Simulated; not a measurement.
# Ir4Ho2, PBEsol +U: a self-consistent calculation at fixed positions

Program: an electronic-structure code (development build), plane waves with its own PAW datasets. The cell is a known structure type with other elements put in, at an estimated volume. It was generated, and needn't be a real material.

## Input

Lengths are in Å, energies in eV and positions fractional. Keys for the starting density, mixing and convergence are left out.

```yaml
crystal:
  lattice:
    - [0.0, 3.806963, 3.806963]
    - [3.806963, 0.0, 3.806963]
    - [3.806963, 3.806963, 0.0]
  atoms:
    - { symbol: Ir, position: [0.625, 0.625, 0.625] }
    - { symbol: Ir, position: [0.125, 0.625, 0.625] }
    - { symbol: Ir, position: [0.625, 0.625, 0.125] }
    - { symbol: Ir, position: [0.625, 0.125, 0.625] }
    - { symbol: Ho, position: [0.0, 0.0, 0.0] }
    - { symbol: Ho, position: [0.25, 0.25, 0.25] }
kpoints:
  mp_grid: { grid: [4, 4, 4], shift: [0.0, 0.0, 0.0] }
magnetization:
  spin_polarized: false
scf:
  occupations: { method: fermi_dirac }
hamiltonian:
  pseudopotentials: { kind: paw }
  xc: pbesol
  hubbard:
    projectors: atomic
    sites: [{ species: Ho, l: f, u: 3.95, j: 0.73 }]
basis:
  ecutwfc: 420
```

## Result

- Free energy: -69606.7971 eV per cell, -11601.1328 eV per atom (its zero depends on the PAW datasets)
- Energy extrapolated to zero smearing: -69606.6082 eV per cell
- Valence electrons: 110
- k-points at the start of the run: 36 (the crystal's symmetry wasn't imposed)
- Spin: not polarised

Electrons near each atom are the smooth valence density's integral over a sphere (radii in Å: Ir 1.40, Ho 1.40). The spheres may overlap, only waves up to 11 Å⁻¹ are summed, and the values aren't ionic charges.

| Atom | Electrons |
|---|---|
| Ir 1 | 16.06 |
| Ir 2 | 16.06 |
| Ir 3 | 16.06 |
| Ir 4 | 16.06 |
| Ho 5 | 18.98 |
| Ho 6 | 18.98 |

Eigenvalues of the Hubbard occupation matrices (for one spin):

- Ho 5 4f: 0.06 0.24 0.99 0.99 1.00 1.00 1.00
- Ho 6 4f: 0.06 0.24 0.99 0.99 1.00 1.00 1.00

Long-wave Fourier components of the smooth valence density, as its integral over the cell times exp(-iG·r), in electrons:

| h k l | d, Å | Re | Im |
|---|---|---|---|
| 0 1 0 | 4.396 | -1.86 | 1.86 |
| 1 0 0 | 4.396 | -1.86 | 1.86 |
| 1 1 1 | 4.396 | -1.87 | -1.87 |
| 0 0 1 | 4.396 | -1.87 | 1.87 |
| 0 1 -1 | 2.692 | 24.8 | 0.00 |
| 1 0 -1 | 2.692 | 24.8 | 0.00 |
| 1 2 1 | 2.692 | 24.8 | 0.00 |
| 1 -1 0 | 2.692 | 24.8 | 0.00 |
| 2 1 1 | 2.692 | 24.8 | 0.00 |
| 1 1 2 | 2.692 | 24.8 | 0.00 |
| 0 2 1 | 2.296 | 21.0 | 21.0 |
| 1 1 -1 | 2.296 | 21.0 | -21.0 |
| 1 2 0 | 2.296 | 21.0 | 21.0 |
| 1 -1 1 | 2.296 | 21.0 | -21.0 |

This state isn't known to be the ground state.
